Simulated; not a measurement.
# Ba2PdO3, a composed functional: a self-consistent calculation at fixed positions

Program: an electronic-structure code (development build), plane waves with its own PAW datasets. The cell matches entry 1000071 of the Crystallography Open Database, at 1.047 times its volume per atom.

## Input

Lengths are in Å, energies in eV and positions fractional. Keys for the starting density, mixing and convergence are left out.

```yaml
crystal:
  lattice:
    - [0.0, 0.0, 3.894957]
    - [0.0, -4.142492, 0.0]
    - [6.769623, 2.071246, -1.947479]
  atoms:
    - { symbol: Ba, position: [0.3539, 0.3539, 0.7078] }
    - { symbol: Ba, position: [0.6461, 0.6461, 0.2922] }
    - { symbol: Pd, position: [0.0, 0.0, 0.0] }
    - { symbol: O, position: [0.0, 0.5, 0.0] }
    - { symbol: O, position: [0.1519, 0.1519, 0.3038] }
    - { symbol: O, position: [0.8481, 0.8481, 0.6962] }
kpoints:
  mp_grid: { grid: [5, 5, 3], shift: [0.5, 0.0, 0.5] }
magnetization:
  spin_polarized: false
scf:
  occupations: { method: fermi_dirac }
  lower_state_search: "off"
hamiltonian:
  pseudopotentials: { kind: paw }
  xc: { exchange: pbe, correlation: none }
basis:
  ecutwfc: 420
```

## Result

- Free energy: -20323.0256 eV per cell, -3387.1709 eV per atom (its zero depends on the PAW datasets)
- Energy extrapolated to zero smearing: -20323.0079 eV per cell
- Valence electrons: 56
- k-points at the start of the run: 38
- Spin: not polarised

Electrons near each atom are the smooth valence density's integral over a sphere (radii in Å: Ba 1.40, Pd 1.40, O 0.95). The spheres may overlap, only waves up to 11 Å⁻¹ are summed, and the values aren't ionic charges.

| Atom | Electrons |
|---|---|
| Ba 1 | 7.41 |
| Ba 2 | 7.41 |
| Pd 3 | 17.46 |
| O 4 | 5.65 |
| O 5 | 5.61 |
| O 6 | 5.61 |

Long-wave Fourier components of the smooth valence density, as its integral over the cell times exp(-iG·r), in electrons:

| h k l | d, Å | Re | Im |
|---|---|---|---|
| 0 0 1 | 6.770 | 14.2 | 0.00 |
| 0 1 0 | 3.961 | 8.31 | 0.00 |
| 0 1 -1 | 3.961 | 8.31 | 0.00 |
| 1 0 0 | 3.743 | 18.4 | 0.00 |
| 1 0 -1 | 3.743 | 18.4 | 0.00 |
| 0 0 2 | 3.385 | 2.46 | 0.00 |
| 0 1 1 | 3.052 | 4.88 | 0.00 |
| 0 1 -2 | 3.052 | 4.88 | 0.00 |
| 1 0 1 | 2.949 | 13.3 | 0.00 |
| 1 0 -2 | 2.949 | 13.3 | 0.00 |
| 1 1 -1 | 2.838 | 21.6 | 0.00 |
| 1 -1 0 | 2.838 | 21.6 | 0.00 |
| 1 1 0 | 2.617 | 1.99 | 0.00 |
| 1 1 -2 | 2.617 | 1.99 | 0.00 |

This state isn't known to be the ground state.
